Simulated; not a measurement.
# RbTe4Ag2Cs2, PBE: a self-consistent calculation at fixed positions

Program: an electronic-structure code (development build), plane waves with its own PAW datasets. The cell is a known structure type with other elements put in, at an estimated volume. It was generated, and needn't be a real material.

## Input

Lengths are in Å, energies in eV and positions fractional. Keys for the starting density, mixing and convergence are left out.

```yaml
crystal:
  lattice:
    - [6.692289, 0.0, 0.0]
    - [3.346144, -7.796702, 0.0]
    - [0.0, 0.0, -6.702572]
  atoms:
    - { symbol: Rb, position: [0.0, 0.0, 0.0] }
    - { symbol: Te, position: [0.13618, 0.21242, 0.24098] }
    - { symbol: Te, position: [0.86382, 0.78758, 0.24098] }
    - { symbol: Te, position: [0.3486, 0.78758, 0.75902] }
    - { symbol: Te, position: [0.6514, 0.21242, 0.75902] }
    - { symbol: Ag, position: [0.0, 0.0, 0.5] }
    - { symbol: Ag, position: [0.5, 0.0, 0.0] }
    - { symbol: Cs, position: [0.5, 0.5, 0.2603] }
    - { symbol: Cs, position: [0.0, 0.5, 0.7397] }
kpoints:
  mp_grid: { grid: [3, 3, 3], shift: [0.0, 0.5, 0.5] }
magnetization:
  spin_polarized: false
scf:
  occupations: { method: fermi_dirac }
  lower_state_search: "off"
hamiltonian:
  pseudopotentials: { kind: paw }
  xc: pbe
basis:
  ecutwfc: 420
```

## Result

- Free energy: -57710.5235 eV per cell, -6412.2804 eV per atom (its zero depends on the PAW datasets)
- Energy extrapolated to zero smearing: -57710.3076 eV per cell
- Valence electrons: 129
- k-points at the start of the run: 8
- Spin: not polarised

Electrons near each atom are the smooth valence density's integral over a sphere (radii in Å: Rb 1.40, Te 1.40, Ag 1.40, Cs 1.40). The spheres may overlap, only waves up to 11 Å⁻¹ are summed, and the values aren't ionic charges.

| Atom | Electrons |
|---|---|
| Rb 1 | 7.78 |
| Te 2 | 14.09 |
| Te 3 | 14.09 |
| Te 4 | 14.09 |
| Te 5 | 14.09 |
| Ag 6 | 17.96 |
| Ag 7 | 17.97 |
| Cs 8 | 6.68 |
| Cs 9 | 6.68 |

Long-wave Fourier components of the smooth valence density, as its integral over the cell times exp(-iG·r), in electrons:

| h k l | d, Å | Re | Im |
|---|---|---|---|
| 0 1 0 | 7.797 | 42.3 | 0.00 |
| 0 0 1 | 6.703 | 9.72 | 0.00 |
| 1 1 0 | 6.150 | 9.24 | 0.00 |
| 1 0 0 | 6.150 | 9.24 | 0.00 |
| 0 1 1 | 5.083 | 7.96 | 0.00 |
| 0 1 -1 | 5.083 | 7.96 | 0.00 |
| 1 1 1 | 4.531 | -25.0 | 20.1 |
| 1 1 -1 | 4.531 | -25.0 | -20.1 |
| 1 0 1 | 4.531 | -25.0 | -20.1 |
| 1 0 -1 | 4.531 | -25.0 | 20.1 |
| 1 2 0 | 4.105 | 4.72 | 0.00 |
| 1 -1 0 | 4.105 | 4.72 | 0.00 |
| 0 2 0 | 3.898 | 3.20 | 0.00 |
| 1 2 1 | 3.501 | -23.0 | 46.2 |

This state isn't known to be the ground state.
